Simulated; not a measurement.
# H, r2SCAN: a self-consistent calculation at fixed positions

Program: an electronic-structure code (development build), plane waves with its own PAW datasets. The cell is a known structure type with other elements put in, then strained and with its atoms displaced. It was generated, and needn't be a real material.

## Input

Lengths are in Å, energies in eV and positions fractional. Keys for the starting density, mixing and convergence are left out.

```yaml
crystal:
  lattice:
    - [-1.228462, 1.161462, 1.158194]
    - [1.216719, -1.179516, 1.164505]
    - [1.197716, 1.14877, -1.176248]
  atoms:
    - { symbol: H, position: [0.009037, 0.969663, 0.910286] }
kpoints:
  mp_grid: { grid: [11, 10, 11], shift: [0.0, 0.5, 0.5] }
magnetization:
  spin_polarized: false
scf:
  occupations: { method: fermi_dirac }
  lower_state_search: "off"
hamiltonian:
  pseudopotentials: { kind: paw }
  xc: r2scan
basis:
  ecutwfc: 500
```

## Result

- Free energy: -14.1160 eV per cell, -14.1160 eV per atom (its zero depends on the PAW datasets)
- Energy extrapolated to zero smearing: -14.1129 eV per cell
- Valence electrons: 1
- k-points at the start of the run: 605
- Spin: not polarised

Electrons near each atom are the smooth valence density's integral over a sphere (radii in Å: H 0.66). The spheres may overlap, only waves up to 11 Å⁻¹ are summed, and the values aren't ionic charges.

| Atom | Electrons |
|---|---|
| H 1 | 0.41 |

Long-wave Fourier components of the smooth valence density, as its integral over the cell times exp(-iG·r), in electrons:

| h k l | d, Å | Re | Im |
|---|---|---|---|
| 1 -1 0 | 1.691 | 0.20 | -0.05 |
| 1 0 -1 | 1.682 | 0.16 | -0.12 |
| 0 1 0 | 1.665 | 0.19 | 0.04 |
| 0 1 -1 | 1.651 | 0.18 | -0.07 |
| 0 0 1 | 1.647 | 0.16 | 0.10 |
| 1 0 0 | 1.625 | 0.18 | -0.01 |
| 1 -1 -1 | 1.207 | 0.06 | -0.06 |
| 1 1 -1 | 1.161 | 0.07 | -0.03 |
| 1 -1 1 | 1.155 | 0.07 | 0.02 |
| 2 -1 -1 | 0.981 | 0.03 | -0.04 |
| 1 -2 0 | 0.980 | 0.04 | -0.02 |
| 1 0 -2 | 0.969 | 0.02 | -0.04 |
| 1 -2 1 | 0.962 | 0.05 | 0.01 |
| 0 2 -1 | 0.959 | 0.05 | -0.01 |

This state isn't known to be the ground state.
